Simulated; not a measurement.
# Co, revPBE: a self-consistent calculation at fixed positions

Program: an electronic-structure code (development build), plane waves with its own PAW datasets. The cell is a known structure type with other elements put in, then strained and with its atoms displaced. It was generated, and needn't be a real material.

## Input

Lengths are in Å, energies in eV and positions fractional. Keys for the starting density, mixing and convergence are left out.

```yaml
crystal:
  lattice:
    - [-0.013392, 1.731036, 1.754711]
    - [1.746017, -0.035745, 1.777064]
    - [1.728218, 1.735589, -0.017945]
  atoms:
    - { symbol: Co, position: [0.074265, 0.997429, 0.052298] }
kpoints:
  mp_grid: { grid: [9, 9, 9], shift: [0.5, 0.5, 0.5] }
magnetization:
  spin_polarized: false
scf:
  occupations: { method: methfessel_paxton, width: 0.1666 }
  lower_state_search: "off"
hamiltonian:
  pseudopotentials: { kind: paw }
  xc: revpbe
basis:
  ecutwfc: 420
```

## Result

- Free energy: -5129.3946 eV per cell, -5129.3946 eV per atom (its zero depends on the PAW datasets)
- Energy extrapolated to zero smearing: -5129.3952 eV per cell
- Valence electrons: 17
- k-points at the start of the run: 365
- Spin: not polarised

Electrons near each atom are the smooth valence density's integral over a sphere (radii in Å: Co 1.39). The spheres may overlap, only waves up to 11 Å⁻¹ are summed, and the values aren't ionic charges.

| Atom | Electrons |
|---|---|
| Co 1 | 17.11 |

Long-wave Fourier components of the smooth valence density, as its integral over the cell times exp(-iG·r), in electrons:

| h k l | d, Å | Re | Im |
|---|---|---|---|
| 0 1 0 | 2.057 | 9.74 | 0.16 |
| 0 0 1 | 2.029 | 9.11 | -3.11 |
| 1 0 0 | 2.023 | 8.58 | -4.32 |
| 1 1 1 | 2.002 | 6.78 | -6.69 |
| 1 1 0 | 1.774 | 7.67 | -3.71 |
| 1 0 1 | 1.751 | 5.89 | -6.00 |
| 0 1 1 | 1.744 | 7.97 | -2.57 |
| 0 1 -1 | 1.261 | 5.19 | 1.86 |
| 1 -1 0 | 1.246 | 4.79 | -2.51 |
| 1 2 1 | 1.245 | 3.90 | -3.73 |
| 1 0 -1 | 1.242 | 5.33 | -0.74 |
| 2 1 1 | 1.232 | 1.70 | -5.03 |
| 1 1 2 | 1.224 | 2.35 | -4.70 |
| 1 2 0 | 1.076 | 3.73 | -1.73 |

This state isn't known to be the ground state.
